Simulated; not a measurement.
# F10As2, a composed functional: a self-consistent calculation at fixed positions

Program: an electronic-structure code (development build), plane waves with its own PAW datasets. The cell matches entry 1540289 of the Crystallography Open Database, at 1.007 times its volume per atom.

## Input

Lengths are in Å, energies in eV and positions fractional. Keys for the starting density, mixing and convergence are left out.

```yaml
crystal:
  lattice:
    - [5.78415253, 0.0, 0.0]
    - [-2.89207626, 5.00922042, 0.0]
    - [0.0, 0.0, 6.42861797]
  atoms:
    - { symbol: F, position: [0.3333, 0.6667, 0.9853] }
    - { symbol: F, position: [0.6666, 0.3333, 0.4853] }
    - { symbol: F, position: [0.3333, 0.6667, 0.5147] }
    - { symbol: F, position: [0.6667, 0.3334, 0.0147] }
    - { symbol: F, position: [0.1681, 0.3362, 0.25] }
    - { symbol: F, position: [0.8319, 0.1681, 0.75] }
    - { symbol: F, position: [0.6638, 0.8319, 0.25] }
    - { symbol: F, position: [0.8319, 0.6638, 0.75] }
    - { symbol: F, position: [0.1681, 0.8319, 0.25] }
    - { symbol: F, position: [0.3362, 0.1681, 0.75] }
    - { symbol: As, position: [0.3333, 0.6667, 0.25] }
    - { symbol: As, position: [0.6666, 0.3333, 0.75] }
kpoints:
  mp_grid: { grid: [4, 4, 3], shift: [0.0, 0.0, 0.0] }
magnetization:
  spin_polarized: false
scf:
  occupations: { method: fermi_dirac }
  lower_state_search: "off"
hamiltonian:
  pseudopotentials: { kind: paw }
  xc: { exchange: b88, correlation: pbe }
basis:
  ecutwfc: 420
```

## Result

- Free energy: -17828.2383 eV per cell, -1485.6865 eV per atom (its zero depends on the PAW datasets)
- Energy extrapolated to zero smearing: -17828.2383 eV per cell
- Valence electrons: 100
- k-points at the start of the run: 26
- Spin: not polarised

Electrons near each atom are the smooth valence density's integral over a sphere (radii in Å: F 0.96, As 1.40). The spheres may overlap, only waves up to 11 Å⁻¹ are summed, and the values aren't ionic charges.

| Atom | Electrons |
|---|---|
| F 1 | 6.78 |
| F 2 | 6.78 |
| F 3 | 6.78 |
| F 4 | 6.78 |
| F 5 | 6.79 |
| F 6 | 6.79 |
| F 7 | 6.79 |
| F 8 | 6.79 |
| F 9 | 6.79 |
| F 10 | 6.79 |
| As 11 | 17.93 |
| As 12 | 17.93 |

Long-wave Fourier components of the smooth valence density, as its integral over the cell times exp(-iG·r), in electrons:

| h k l | d, Å | Re | Im |
|---|---|---|---|
| 1 0 0 | 5.009 | -19.0 | -0.01 |
| 1 -1 0 | 5.009 | -19.0 | -0.01 |
| 0 1 0 | 5.009 | -19.0 | 0.00 |
| 1 0 1 | 3.951 | -28.1 | 0.00 |
| 1 0 -1 | 3.951 | 28.1 | 0.01 |
| 1 -1 1 | 3.951 | 28.1 | 0.01 |
| 1 -1 -1 | 3.951 | -28.1 | -0.01 |
| 0 1 1 | 3.951 | 28.1 | 0.00 |
| 0 1 -1 | 3.951 | -28.1 | 0.00 |
| 0 0 2 | 3.214 | -31.4 | 0.00 |
| 2 -1 0 | 2.892 | 29.7 | 0.02 |
| 1 1 0 | 2.892 | 29.7 | 0.01 |
| 1 -2 0 | 2.892 | 29.7 | 0.02 |
| 1 0 2 | 2.705 | -5.74 | 0.00 |

This state isn't known to be the ground state.
